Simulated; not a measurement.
# ErV2O8K3, r2SCAN: a self-consistent calculation at fixed positions

Program: an electronic-structure code (development build), plane waves with its own PAW datasets. The cell is strained, with displaced atoms. It was generated, and needn't be a real material.

## Input

Lengths are in Å, energies in eV and positions fractional. Keys for the starting density, mixing and convergence are left out.

```yaml
crystal:
  lattice:
    - [5.98897617, -0.01200888, -0.01227555]
    - [-3.00488809, 5.15848423, 0.00310646]
    - [-0.01587421, -0.00452638, 7.789152]
  atoms:
    - { symbol: Er, position: [0.9934928, 0.0006357, 0.50008271] }
    - { symbol: V, position: [0.66839388, 0.33329981, 0.7520138] }
    - { symbol: V, position: [0.33626261, 0.66921269, 0.24903469] }
    - { symbol: O, position: [0.66455877, 0.33260572, 0.95885381] }
    - { symbol: O, position: [0.33503618, 0.66674355, 0.04276674] }
    - { symbol: O, position: [0.34549104, 0.16899108, 0.67207397] }
    - { symbol: O, position: [0.8116536, 0.16500213, 0.67519987] }
    - { symbol: O, position: [0.82505462, 0.64700076, 0.66448161] }
    - { symbol: O, position: [0.17660225, 0.35612079, 0.3236467] }
    - { symbol: O, position: [0.16910321, 0.82149548, 0.32846721] }
    - { symbol: O, position: [0.6472222, 0.82904495, 0.32925416] }
    - { symbol: K, position: [0.66729759, 0.33306921, 0.2947438] }
    - { symbol: K, position: [0.33159761, 0.66991058, 0.706044] }
    - { symbol: K, position: [0.99249353, 0.99797281, 0.99784704] }
kpoints:
  mp_grid: { grid: [4, 4, 3], shift: [0.0, 0.5, 0.5] }
magnetization:
  spin_polarized: false
scf:
  occupations: { method: fermi_dirac }
  lower_state_search: standard
hamiltonian:
  pseudopotentials: { kind: paw }
  xc: r2scan
basis:
  ecutwfc: 500
```

## Result

- Free energy: -27123.7481 eV per cell, -1937.4106 eV per atom (its zero depends on the PAW datasets)
- Energy extrapolated to zero smearing: -27123.5452 eV per cell
- Valence electrons: 123
- k-points at the start of the run: 24
- Spin: not polarised

Electrons near each atom are the smooth valence density's integral over a sphere (radii in Å: Er 1.40, V 1.40, O 0.95, K 1.40). The spheres may overlap, only waves up to 11 Å⁻¹ are summed, and the values aren't ionic charges.

| Atom | Electrons |
|---|---|
| Er 1 | 19.99 |
| V 2 | 14.82 |
| V 3 | 15.01 |
| O 4 | 5.77 |
| O 5 | 5.78 |
| O 6 | 5.71 |
| O 7 | 5.75 |
| O 8 | 5.74 |
| O 9 | 5.75 |
| O 10 | 5.71 |
| O 11 | 5.76 |
| K 12 | 7.84 |
| K 13 | 7.84 |
| K 14 | 7.79 |

Long-wave Fourier components of the smooth valence density, as its integral over the cell times exp(-iG·r), in electrons:

| h k l | d, Å | Re | Im |
|---|---|---|---|
| 0 0 1 | 7.789 | -21.7 | -0.07 |
| 1 -1 0 | 5.187 | 4.96 | 1.00 |
| 1 0 0 | 5.169 | 5.36 | 1.29 |
| 0 1 0 | 5.152 | 6.29 | 0.50 |
| 1 -1 -1 | 4.323 | -33.9 | 0.02 |
| 1 0 -1 | 4.315 | 2.10 | -0.67 |
| 1 -1 1 | 4.311 | 2.62 | -0.34 |
| 0 1 -1 | 4.300 | -34.0 | -1.21 |
| 1 0 1 | 4.299 | -33.9 | -0.64 |
| 0 1 1 | 4.295 | 2.09 | 0.26 |
| 0 0 2 | 3.894 | -15.0 | 0.00 |
| 1 -1 -2 | 3.119 | 26.5 | 0.29 |
| 1 0 -2 | 3.117 | 28.6 | 1.00 |
| 1 -1 2 | 3.110 | 28.8 | 0.07 |

This state isn't known to be the ground state.
